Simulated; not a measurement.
# ErH2, a composed functional: a self-consistent calculation at fixed positions

Program: an electronic-structure code (development build), plane waves with its own PAW datasets. The cell matches entry 9009012 of the Crystallography Open Database, at 1.024 times its volume per atom.

## Input

Lengths are in Å, energies in eV and positions fractional. Keys for the starting density, mixing and convergence are left out.

```yaml
crystal:
  lattice:
    - [0.0, 2.581622, 2.581622]
    - [2.581622, 0.0, 2.581622]
    - [2.581622, 2.581622, 0.0]
  atoms:
    - { symbol: Er, position: [0.0, 0.0, 0.0] }
    - { symbol: H, position: [0.25, 0.25, 0.25] }
    - { symbol: H, position: [0.75, 0.75, 0.75] }
kpoints:
  mp_grid: { grid: [6, 6, 6], shift: [0.0, 0.0, 0.0] }
magnetization:
  spin_polarized: false
scf:
  occupations: { method: fermi_dirac }
  lower_state_search: "off"
hamiltonian:
  pseudopotentials: { kind: paw }
  xc: { exchange: rpbe, correlation: pbe }
basis:
  ecutwfc: 420
```

## Result

- Free energy: -12131.3793 eV per cell, -4043.7931 eV per atom (its zero depends on the PAW datasets)
- Energy extrapolated to zero smearing: -12131.1093 eV per cell
- Valence electrons: 24
- k-points at the start of the run: 16
- Spin: not polarised

Electrons near each atom are the smooth valence density's integral over a sphere (radii in Å: Er 1.40, H 0.66). The spheres may overlap, only waves up to 11 Å⁻¹ are summed, and the values aren't ionic charges.

| Atom | Electrons |
|---|---|
| Er 1 | 20.03 |
| H 2 | 0.71 |
| H 3 | 0.71 |

Long-wave Fourier components of the smooth valence density, as its integral over the cell times exp(-iG·r), in electrons:

| h k l | d, Å | Re | Im |
|---|---|---|---|
| 0 0 1 | 2.981 | 14.5 | 0.00 |
| 0 1 0 | 2.981 | 14.5 | 0.00 |
| 1 0 0 | 2.981 | 14.5 | 0.00 |
| 1 1 1 | 2.981 | 14.5 | 0.00 |
| 0 1 1 | 2.582 | 11.7 | 0.00 |
| 1 0 1 | 2.582 | 11.7 | 0.00 |
| 1 1 0 | 2.582 | 11.7 | 0.00 |
| 0 1 -1 | 1.825 | 10.0 | 0.00 |
| 1 0 -1 | 1.825 | 10.0 | 0.00 |
| 1 1 2 | 1.825 | 10.0 | 0.00 |
| 1 2 1 | 1.825 | 10.0 | 0.00 |
| 1 -1 0 | 1.825 | 10.0 | 0.00 |
| 2 1 1 | 1.825 | 10.0 | 0.00 |
| 0 1 2 | 1.557 | 7.16 | 0.00 |

This state isn't known to be the ground state.
